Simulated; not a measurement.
# As2Mn2Yb, revPBE +U: a self-consistent calculation at fixed positions

Program: an electronic-structure code (development build), plane waves with its own PAW datasets. The cell matches entry 1525186 of the Crystallography Open Database, at 1.049 times its volume per atom.

## Input

Lengths are in Å, energies in eV and positions fractional. Keys for the starting density, mixing and convergence are left out.

```yaml
crystal:
  lattice:
    - [2.146877, 3.718497, 0.0]
    - [-2.146877, 3.718497, 0.0]
    - [0.0, 0.0, 7.075652]
  atoms:
    - { symbol: As, position: [0.3333, 0.3334, 0.26] }
    - { symbol: As, position: [0.6667, 0.6666, 0.74] }
    - { symbol: Mn, position: [0.3333, 0.3334, 0.62] }
    - { symbol: Mn, position: [0.6667, 0.6666, 0.38] }
    - { symbol: Yb, position: [0.0, 0.0, 0.0] }
kpoints:
  mp_grid: { grid: [5, 5, 3], shift: [0.0, 0.0, 0.0] }
magnetization:
  spin_polarized: false
scf:
  occupations: { method: fermi_dirac }
hamiltonian:
  pseudopotentials: { kind: paw }
  xc: revpbe
  hubbard:
    projectors: all-electron-ortho-atomic
    sites: [{ species: Yb, l: f, u_eff: 6.3 }]
basis:
  ecutwfc: 420
```

## Result

- Free energy: -31328.3707 eV per cell, -6265.6741 eV per atom (its zero depends on the PAW datasets)
- Energy extrapolated to zero smearing: -31328.2052 eV per cell
- Valence electrons: 84
- k-points at the start of the run: 24
- Spin: not polarised

Electrons near each atom are the smooth valence density's integral over a sphere (radii in Å: As 1.40, Mn 1.40, Yb 1.40). The spheres may overlap, only waves up to 11 Å⁻¹ are summed, and the values aren't ionic charges.

| Atom | Electrons |
|---|---|
| As 1 | 14.12 |
| As 2 | 14.12 |
| Mn 3 | 14.19 |
| Mn 4 | 14.19 |
| Yb 5 | 22.06 |

Eigenvalues of the Hubbard occupation matrices (for one spin):

- Yb 5 4f: 0.99 0.99 0.99 0.99 0.99 1.00 1.00

Long-wave Fourier components of the smooth valence density, as its integral over the cell times exp(-iG·r), in electrons:

| h k l | d, Å | Re | Im |
|---|---|---|---|
| 0 1 0 | 3.719 | -4.62 | 0.00 |
| 1 0 0 | 3.719 | -4.59 | 0.00 |
| 1 1 0 | 3.719 | -4.59 | 0.00 |
| 0 0 2 | 3.538 | -2.58 | 0.00 |
| 0 1 1 | 3.292 | 20.6 | 0.00 |
| 0 1 -1 | 3.292 | 31.4 | 0.00 |
| 1 0 1 | 3.292 | 20.5 | 0.00 |
| 1 0 -1 | 3.292 | 31.4 | 0.00 |
| 1 1 1 | 3.292 | 31.4 | 0.00 |
| 1 1 -1 | 3.292 | 20.5 | 0.00 |
| 0 1 2 | 2.563 | 9.16 | 0.00 |
| 0 1 -2 | 2.563 | 37.4 | 0.00 |
| 1 0 2 | 2.563 | 9.15 | 0.00 |
| 1 0 -2 | 2.563 | 37.4 | 0.00 |

This state isn't known to be the ground state.
